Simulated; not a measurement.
# Cl8SbBr3, PBE: a self-consistent calculation at fixed positions

Program: an electronic-structure code (development build), plane waves with its own PAW datasets. The cell is a known structure type with other elements put in, then strained and with its atoms displaced. It was generated, and needn't be a real material.

## Input

Lengths are in Å, energies in eV and positions fractional. Keys for the starting density, mixing and convergence are left out.

```yaml
crystal:
  lattice:
    - [6.910003, -0.098437, -0.028947]
    - [0.917437, 7.174318, -0.06007]
    - [0.915091, 0.007006, 7.282275]
  atoms:
    - { symbol: Cl, position: [0.498753, 0.241658, 0.907101] }
    - { symbol: Cl, position: [0.492471, 0.750691, 0.091014] }
    - { symbol: Cl, position: [0.83264, 0.234152, 0.491145] }
    - { symbol: Cl, position: [0.160815, 0.784367, 0.501506] }
    - { symbol: Cl, position: [0.718217, 0.70066, 0.426629] }
    - { symbol: Cl, position: [0.279822, 0.288882, 0.570949] }
    - { symbol: Sb, position: [0.001084, 0.50946, 0.497528] }
    - { symbol: Br, position: [0.010835, 0.993169, 0.00537] }
    - { symbol: Br, position: [0.660463, 0.239263, 0.169846] }
    - { symbol: Br, position: [0.342239, 0.769013, 0.820354] }
    - { symbol: Cl, position: [0.109279, 0.462223, 0.192023] }
    - { symbol: Cl, position: [0.881558, 0.534428, 0.782944] }
kpoints:
  mp_grid: { grid: [3, 3, 3], shift: [0.0, 0.5, 0.5] }
magnetization:
  spin_polarized: false
scf:
  occupations: { method: fermi_dirac }
  lower_state_search: "off"
hamiltonian:
  pseudopotentials: { kind: paw }
  xc: pbe
basis:
  ecutwfc: 420
```

## Result

- Free energy: -23472.6264 eV per cell, -1956.0522 eV per atom (its zero depends on the PAW datasets)
- Energy extrapolated to zero smearing: -23472.6083 eV per cell
- Valence electrons: 92
- k-points at the start of the run: 14
- Spin: not polarised

Electrons near each atom are the smooth valence density's integral over a sphere (radii in Å: Cl 1.28, Sb 1.40, Br 1.40). The spheres may overlap, only waves up to 11 Å⁻¹ are summed, and the values aren't ionic charges.

| Atom | Electrons |
|---|---|
| Cl 1 | 6.04 |
| Cl 2 | 6.04 |
| Cl 3 | 6.18 |
| Cl 4 | 6.18 |
| Cl 5 | 6.21 |
| Cl 6 | 6.16 |
| Sb 7 | 13.44 |
| Br 8 | 5.76 |
| Br 9 | 5.79 |
| Br 10 | 5.79 |
| Cl 11 | 6.24 |
| Cl 12 | 6.34 |

Long-wave Fourier components of the smooth valence density, as its integral over the cell times exp(-iG·r), in electrons:

| h k l | d, Å | Re | Im |
|---|---|---|---|
| 0 0 1 | 7.286 | -11.6 | -0.31 |
| 0 1 0 | 7.187 | -19.3 | 0.60 |
| 1 0 0 | 6.817 | 13.6 | -0.37 |
| 1 0 1 | 5.306 | -14.6 | -1.51 |
| 1 1 0 | 5.250 | -8.46 | -0.74 |
| 0 1 -1 | 5.130 | 16.5 | -1.00 |
| 0 1 1 | 5.104 | 14.8 | -0.38 |
| 1 0 -1 | 4.704 | -24.0 | -0.19 |
| 1 -1 0 | 4.689 | -18.9 | -2.31 |
| 1 1 1 | 4.451 | 16.8 | -0.47 |
| 1 -1 1 | 4.107 | 17.1 | 1.36 |
| 1 1 -1 | 4.090 | 12.6 | 0.60 |
| 1 -1 -1 | 3.797 | -0.57 | 1.21 |
| 0 0 2 | 3.643 | 19.5 | -0.89 |

This state isn't known to be the ground state.
